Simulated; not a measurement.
# K2CdSe2O6, PBE: a self-consistent calculation at fixed positions

Program: an electronic-structure code (development build), plane waves with its own PAW datasets. The cell matches entry 1560327 of the Crystallography Open Database, at 1.000 times its volume per atom.

## Input

Lengths are in Å, energies in eV and positions fractional. Keys for the starting density, mixing and convergence are left out.

```yaml
crystal:
  lattice:
    - [5.698416, 0.0, 0.0]
    - [-2.849208, 4.934973, 0.0]
    - [0.0, -3.289979, 6.317215]
  atoms:
    - { symbol: K, position: [0.80396, 0.60782, 0.41178] }
    - { symbol: K, position: [0.19604, 0.39218, 0.58822] }
    - { symbol: Cd, position: [0.0, 0.0, 0.0] }
    - { symbol: Se, position: [0.624, 0.2479, 0.8719] }
    - { symbol: Se, position: [0.376, 0.7521, 0.1281] }
    - { symbol: O, position: [0.74196, 0.01822, 0.76018] }
    - { symbol: O, position: [0.74196, 0.48392, 0.76018] }
    - { symbol: O, position: [0.27626, 0.01822, 0.76018] }
    - { symbol: O, position: [0.25804, 0.98178, 0.23982] }
    - { symbol: O, position: [0.72374, 0.98178, 0.23982] }
    - { symbol: O, position: [0.25804, 0.51608, 0.23982] }
kpoints:
  mp_grid: { grid: [4, 4, 3], shift: [0.0, 0.0, 0.0] }
magnetization:
  spin_polarized: false
scf:
  occupations: { method: fermi_dirac }
  lower_state_search: "off"
hamiltonian:
  pseudopotentials: { kind: paw }
  xc: pbe
basis:
  ecutwfc: 420
```

## Result

- Free energy: -25671.8401 eV per cell, -2333.8036 eV per atom (its zero depends on the PAW datasets)
- Energy extrapolated to zero smearing: -25671.8401 eV per cell
- Valence electrons: 106
- k-points at the start of the run: 26
- Spin: not polarised

Electrons near each atom are the smooth valence density's integral over a sphere (radii in Å: K 1.40, Cd 1.40, Se 1.40, O 0.95). The spheres may overlap, only waves up to 11 Å⁻¹ are summed, and the values aren't ionic charges.

| Atom | Electrons |
|---|---|
| K 1 | 7.83 |
| K 2 | 7.83 |
| Cd 3 | 18.64 |
| Se 4 | 17.01 |
| Se 5 | 17.01 |
| O 6 | 5.76 |
| O 7 | 5.76 |
| O 8 | 5.76 |
| O 9 | 5.76 |
| O 10 | 5.76 |
| O 11 | 5.76 |

Long-wave Fourier components of the smooth valence density, as its integral over the cell times exp(-iG·r), in electrons:

| h k l | d, Å | Re | Im |
|---|---|---|---|
| 0 0 1 | 6.317 | 26.9 | 0.00 |
| 1 -1 0 | 4.776 | -0.41 | 0.00 |
| 1 0 0 | 4.776 | -0.39 | 0.00 |
| 0 1 -1 | 4.776 | -0.39 | 0.00 |
| 1 0 -1 | 4.377 | 16.8 | 0.00 |
| 0 1 0 | 4.377 | 16.8 | 0.00 |
| 1 -1 1 | 4.377 | 16.8 | 0.00 |
| 1 -1 -1 | 3.418 | -15.7 | 0.00 |
| 0 1 -2 | 3.418 | -15.7 | 0.00 |
| 1 0 1 | 3.418 | -15.7 | 0.00 |
| 0 0 2 | 3.159 | -9.56 | 0.00 |
| 1 0 -2 | 3.006 | 42.3 | 0.00 |
| 0 1 1 | 3.006 | 42.3 | 0.00 |
| 1 -1 2 | 3.006 | 42.3 | 0.00 |

This state isn't known to be the ground state.
